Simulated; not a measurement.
# ScRbS2, r2SCAN: a self-consistent calculation at fixed positions

Program: an electronic-structure code (development build), plane waves with its own PAW datasets. The cell is a known structure type with other elements put in, then strained and with its atoms displaced. It was generated, and needn't be a real material.

## Input

Lengths are in Å, energies in eV and positions fractional. Keys for the starting density, mixing and convergence are left out.

```yaml
crystal:
  lattice:
    - [3.99986, -0.059077, -0.003062]
    - [-2.051092, 3.539366, -0.042469]
    - [-2.022744, 1.103896, 7.734883]
  atoms:
    - { symbol: Sc, position: [0.481371, 0.510715, 0.504346] }
    - { symbol: Rb, position: [0.000302, 0.009566, 0.997689] }
    - { symbol: S, position: [0.230379, 0.757718, 0.703852] }
    - { symbol: S, position: [0.757928, 0.211017, 0.311958] }
kpoints:
  mp_grid: { grid: [5, 5, 3], shift: [0.5, 0.0, 0.5] }
magnetization:
  spin_polarized: false
scf:
  occupations: { method: fermi_dirac }
  lower_state_search: "off"
hamiltonian:
  pseudopotentials: { kind: paw }
  xc: r2scan
basis:
  ecutwfc: 500
```

## Result

- Free energy: -7237.8116 eV per cell, -1809.4529 eV per atom (its zero depends on the PAW datasets)
- Energy extrapolated to zero smearing: -7237.8116 eV per cell
- Valence electrons: 32
- k-points at the start of the run: 38
- Spin: not polarised

Electrons near each atom are the smooth valence density's integral over a sphere (radii in Å: Sc 1.40, Rb 1.40, S 1.32). The spheres may overlap, only waves up to 11 Å⁻¹ are summed, and the values aren't ionic charges.

| Atom | Electrons |
|---|---|
| Sc 1 | 9.20 |
| Rb 2 | 7.48 |
| S 3 | 5.32 |
| S 4 | 5.32 |

Long-wave Fourier components of the smooth valence density, as its integral over the cell times exp(-iG·r), in electrons:

| h k l | d, Å | Re | Im |
|---|---|---|---|
| 0 0 1 | 7.746 | -5.66 | 0.56 |
| 0 0 2 | 3.873 | 6.87 | 0.34 |
| 0 1 0 | 3.481 | -0.95 | 0.27 |
| 1 -1 -1 | 3.474 | -1.07 | -1.25 |
| 1 0 0 | 3.387 | -1.32 | -0.79 |
| 1 -1 0 | 3.378 | 5.16 | 1.94 |
| 0 1 1 | 3.335 | 5.19 | -1.17 |
| 1 0 -1 | 3.303 | 5.25 | 0.37 |
| 0 1 -1 | 3.037 | 15.3 | 0.16 |
| 1 -1 -2 | 2.996 | 15.0 | 1.77 |
| 1 0 1 | 2.936 | 14.8 | 0.52 |
| 1 -1 1 | 2.820 | 0.58 | -0.97 |
| 1 0 -2 | 2.779 | 0.57 | -0.77 |
| 0 1 2 | 2.767 | 0.31 | 0.60 |

This state isn't known to be the ground state.
